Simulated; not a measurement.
# Cu3Br6Ca6O6, r2SCAN: a self-consistent calculation at fixed positions

Program: an electronic-structure code (development build), plane waves with its own PAW datasets. The cell is a slab in vacuum. It was generated, and needn't be a real material.

## Input

Lengths are in Å, energies in eV and positions fractional. Keys for the starting density, mixing and convergence are left out.

```yaml
crystal:
  lattice:
    - [4.016092, 0.0, 0.0]
    - [0.080217, -3.945944, 0.0]
    - [0.0, 0.0, 38.16311371]
  atoms:
    - { symbol: Cu, position: [0.251938, 0.745777, 0.29755452], spin: 1.0 }
    - { symbol: Cu, position: [0.679441, 0.229507, 0.50009704], spin: -1.0 }
    - { symbol: Cu, position: [0.122126, 0.710897, 0.70276452], spin: 1.0 }
    - { symbol: Br, position: [0.203181, 0.745847, 0.37048555] }
    - { symbol: Br, position: [0.668107, 0.224008, 0.57122171] }
    - { symbol: Br, position: [0.104719, 0.698845, 0.77727184] }
    - { symbol: Br, position: [0.242987, 0.729986, 0.22272816] }
    - { symbol: Br, position: [0.700822, 0.229246, 0.42408253] }
    - { symbol: Br, position: [0.137769, 0.715179, 0.62808206] }
    - { symbol: Ca, position: [0.729757, 0.255604, 0.25299972] }
    - { symbol: Ca, position: [0.17445, 0.738641, 0.45796869] }
    - { symbol: Ca, position: [0.628627, 0.215685, 0.66072801] }
    - { symbol: Ca, position: [0.718366, 0.23374, 0.33803936] }
    - { symbol: Ca, position: [0.162925, 0.742001, 0.54065761] }
    - { symbol: Ca, position: [0.621232, 0.2191, 0.74452176] }
    - { symbol: O, position: [0.737172, 0.757003, 0.29448335] }
    - { symbol: O, position: [0.180375, 0.221064, 0.49813164] }
    - { symbol: O, position: [0.618355, 0.703426, 0.7016436] }
    - { symbol: O, position: [0.227648, 0.226729, 0.29428927] }
    - { symbol: O, position: [0.684211, 0.719783, 0.4978107] }
    - { symbol: O, position: [0.127897, 0.198027, 0.70013073] }
kpoints:
  mp_grid: { grid: [5, 5, 1], shift: [0.0, 0.5, 0.0] }
magnetization:
  spin_polarized: true
scf:
  occupations: { method: fermi_dirac, width: 0.1282 }
hamiltonian:
  pseudopotentials: { kind: paw }
  xc: r2scan
efield:
  axis: 3
  dipole_correction: true
basis:
  ecutwfc: 500
```

## Result

- Free energy: -51020.6905 eV per cell, -2429.5567 eV per atom (its zero depends on the PAW datasets)
- Energy extrapolated to zero smearing: -51020.6103 eV per cell
- Valence electrons: 195
- k-points at the start of the run: 13
- Spin: collinear
- Total spin moment of the cell: about 0.1 μB

Electrons near each atom are the smooth valence density's integral over a sphere (radii in Å: Cu 1.40, Br 1.40, Ca 1.40, O 0.95). The spheres may overlap, only waves up to 11 Å⁻¹ are summed, and the values aren't ionic charges. The spin moments are the program's own, from other spheres that don't overlap.

| Atom | Electrons | Spin moment, μB |
|---|---|---|
| Cu 1 | 18.94 | 0.06 |
| Cu 2 | 18.94 | -0.01 |
| Cu 3 | 18.93 | 0.00 |
| Br 4 | 6.17 | 0.00 |
| Br 5 | 6.20 | 0.00 |
| Br 6 | 6.15 | 0.00 |
| Br 7 | 6.17 | 0.00 |
| Br 8 | 6.18 | 0.00 |
| Br 9 | 6.18 | 0.00 |
| Ca 10 | 8.39 | 0.00 |
| Ca 11 | 8.42 | 0.00 |
| Ca 12 | 8.42 | 0.00 |
| Ca 13 | 8.38 | 0.00 |
| Ca 14 | 8.40 | 0.00 |
| Ca 15 | 8.37 | 0.00 |
| O 16 | 5.67 | 0.01 |
| O 17 | 5.68 | 0.00 |
| O 18 | 5.68 | 0.00 |
| O 19 | 5.67 | 0.01 |
| O 20 | 5.69 | 0.00 |
| O 21 | 5.68 | 0.00 |

Long-wave Fourier components of the smooth valence density, as its integral over the cell times exp(-iG·r), in electrons:

| h k l | d, Å | Re | Im |
|---|---|---|---|
| 0 0 1 | 38.163 | -98.9 | -0.59 |
| 0 0 2 | 19.082 | -36.8 | -0.24 |
| 0 0 3 | 12.721 | 24.9 | 0.42 |
| 0 0 4 | 9.541 | 62.8 | 1.20 |
| 0 0 5 | 7.633 | -77.0 | -1.83 |
| 0 0 6 | 6.361 | 26.1 | -0.12 |
| 0 0 7 | 5.452 | 9.29 | 1.77 |
| 0 0 8 | 4.770 | -5.07 | -0.70 |
| 0 0 9 | 4.240 | -22.9 | -1.32 |
| 1 0 0 | 4.015 | 3.80 | -8.26 |
| 1 0 1 | 3.993 | -1.77 | 3.35 |
| 1 0 -1 | 3.993 | 4.26 | -12.5 |
| 0 1 0 | 3.946 | -0.47 | 10.9 |
| 1 0 2 | 3.929 | -6.53 | 18.9 |

This state isn't known to be the ground state.
